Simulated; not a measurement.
# Pb2F2Mn2Li4Sn2Cu2, PBE: a self-consistent calculation at fixed positions

Program: an electronic-structure code (development build), plane waves with its own PAW datasets. The cell is a stack of two films. It was generated, and needn't be a real material.

## Input

Lengths are in Å, energies in eV and positions fractional. Keys for the starting density, mixing and convergence are left out.

```yaml
crystal:
  lattice:
    - [6.526369, -0.04441, 0.094991]
    - [0.028205, -4.272823, -0.07687]
    - [0.124191, 0.158241, 8.513656]
  atoms:
    - { symbol: Pb, position: [0.948342, 0.367504, 0.319605] }
    - { symbol: Pb, position: [0.573558, 0.873684, 0.105532] }
    - { symbol: F, position: [0.776515, 0.363328, 0.108631] }
    - { symbol: F, position: [0.793112, 0.864399, 0.320104] }
    - { symbol: Mn, position: [0.425663, 0.398937, 0.326842] }
    - { symbol: Mn, position: [0.118643, 0.859828, 0.112093] }
    - { symbol: Li, position: [0.261132, 0.488289, 0.581791] }
    - { symbol: Li, position: [0.772656, 0.981338, 0.853602] }
    - { symbol: Sn, position: [0.760063, 0.473313, 0.584516] }
    - { symbol: Sn, position: [0.231509, 0.965189, 0.865451] }
    - { symbol: Cu, position: [0.491603, 0.966269, 0.590696] }
    - { symbol: Cu, position: [0.971025, 0.453876, 0.853246] }
    - { symbol: Li, position: [0.992069, 0.021799, 0.57747] }
    - { symbol: Li, position: [0.500201, 0.445538, 0.83852] }
kpoints:
  mp_grid: { grid: [3, 4, 2], shift: [0.0, 0.5, 0.0] }
magnetization:
  spin_polarized: false
scf:
  occupations: { method: fermi_dirac, width: 0.0347 }
  lower_state_search: "off"
hamiltonian:
  pseudopotentials: { kind: paw }
  xc: pbe
basis:
  ecutwfc: 420
```

## Result

- Free energy: -59335.6287 eV per cell, -4238.2592 eV per atom (its zero depends on the PAW datasets)
- Energy extrapolated to zero smearing: -59335.5909 eV per cell
- Valence electrons: 150
- k-points at the start of the run: 12
- Spin: not polarised

Electrons near each atom are the smooth valence density's integral over a sphere (radii in Å: Pb 1.40, F 0.96, Mn 1.40, Li 1.40, Sn 1.40, Cu 1.40). The spheres may overlap, only waves up to 11 Å⁻¹ are summed, and the values aren't ionic charges.

| Atom | Electrons |
|---|---|
| Pb 1 | 12.20 |
| Pb 2 | 12.05 |
| F 3 | 6.70 |
| F 4 | 6.71 |
| Mn 5 | 13.97 |
| Mn 6 | 14.31 |
| Li 7 | 2.85 |
| Li 8 | 2.92 |
| Sn 9 | 12.48 |
| Sn 10 | 12.51 |
| Cu 11 | 18.32 |
| Cu 12 | 18.39 |
| Li 13 | 2.86 |
| Li 14 | 2.75 |

Long-wave Fourier components of the smooth valence density, as its integral over the cell times exp(-iG·r), in electrons:

| h k l | d, Å | Re | Im |
|---|---|---|---|
| 0 0 1 | 8.507 | 2.63 | -3.81 |
| 1 0 0 | 6.524 | 3.36 | 8.93 |
| 1 0 1 | 5.252 | 27.3 | -7.22 |
| 1 0 -1 | 5.104 | 18.0 | -13.9 |
| 0 1 0 | 4.270 | -1.33 | 0.27 |
| 0 0 2 | 4.253 | -4.44 | -2.85 |
| 0 1 -1 | 3.874 | 5.36 | 7.85 |
| 0 1 1 | 3.761 | 5.97 | 12.6 |
| 1 0 2 | 3.612 | 0.40 | 25.7 |
| 1 1 0 | 3.596 | -15.9 | -23.7 |
| 1 -1 0 | 3.550 | -28.8 | -11.6 |
| 1 0 -2 | 3.516 | -19.1 | -22.5 |
| 1 -1 1 | 3.332 | 0.00 | -28.6 |
| 1 1 -1 | 3.330 | -8.04 | 10.1 |

This state isn't known to be the ground state.
